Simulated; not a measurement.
# Rh3Sr2B4, r2SCAN with spin-orbit coupling: a self-consistent calculation at fixed positions

Program: an electronic-structure code (development build), plane waves with its own PAW datasets. The cell is a crystal's, with a point defect. It was generated, and needn't be a real material.

## Input

Lengths are in Å, energies in eV and positions fractional. Keys for the starting density, mixing and convergence are left out.

```yaml
crystal:
  lattice:
    - [0.135352, 4.798789, 3.056664]
    - [-0.129045, -4.552298, 2.669825]
    - [5.241294, 0.026858, -2.857625]
  atoms:
    - { symbol: Rh, position: [0.371886, 0.407654, 0.706133] }
    - { symbol: Rh, position: [0.635893, 0.604168, 0.261634] }
    - { symbol: Rh, position: [0.13251, 0.638855, 0.271563] }
    - { symbol: Sr, position: [0.932282, 0.978134, 0.979362] }
    - { symbol: Sr, position: [0.71555, 0.225534, 0.50016] }
    - { symbol: B, position: [0.332449, 0.623079, 0.995802] }
    - { symbol: B, position: [0.69969, 0.360253, 0.004973] }
    - { symbol: B, position: [0.462016, 0.582725, 0.472937] }
    - { symbol: B, position: [0.052297, 0.906578, 0.452091] }
kpoints:
  mp_grid: { grid: [4, 4, 4], shift: [0.5, 0.5, 0.0] }
magnetization:
  noncollinear: true
  spin_orbit: true
scf:
  occupations: { method: cold, width: 0.0257 }
hamiltonian:
  pseudopotentials: { kind: paw_fr }
  xc: r2scan
basis:
  ecutwfc: 500
```

## Result

- Free energy: -26952.2615 eV per cell, -2994.6957 eV per atom (its zero depends on the PAW datasets)
- Energy extrapolated to zero smearing: -26952.2614 eV per cell
- Valence electrons: 83
- k-points at the start of the run: 32
- Spin: spinor wavefunctions, with every site's spin moment under 0.01 μB

Electrons near each atom are the smooth valence density's integral over a sphere (radii in Å: Rh 1.40, Sr 1.40, B 1.15). The spheres may overlap, only waves up to 11 Å⁻¹ are summed, and the values aren't ionic charges.

| Atom | Electrons |
|---|---|
| Rh 1 | 16.83 |
| Rh 2 | 17.30 |
| Rh 3 | 16.87 |
| Sr 4 | 8.16 |
| Sr 5 | 8.19 |
| B 6 | 2.93 |
| B 7 | 2.88 |
| B 8 | 3.63 |
| B 9 | 3.32 |

Long-wave Fourier components of the smooth valence density, as its integral over the cell times exp(-iG·r), in electrons:

| h k l | d, Å | Re | Im |
|---|---|---|---|
| 0 0 1 | 5.238 | -6.94 | -14.9 |
| 1 -1 0 | 4.657 | 14.1 | 1.35 |
| 1 0 0 | 4.612 | -6.47 | -1.34 |
| 1 0 -1 | 4.506 | -1.30 | 9.69 |
| 0 1 -1 | 4.334 | -18.0 | -3.88 |
| 0 1 0 | 4.238 | -25.8 | 7.54 |
| 1 -1 1 | 3.583 | -1.34 | 13.5 |
| 1 -1 -1 | 3.386 | 10.3 | -9.65 |
| 1 0 1 | 2.915 | 12.7 | -6.06 |
| 1 1 -1 | 2.856 | 8.81 | -2.47 |
| 0 1 -2 | 2.843 | 31.3 | -14.4 |
| 1 0 -2 | 2.836 | 10.8 | 5.64 |
| 2 -1 0 | 2.768 | -10.8 | 3.35 |
| 0 1 1 | 2.763 | 24.7 | 9.92 |

This state isn't known to be the ground state.
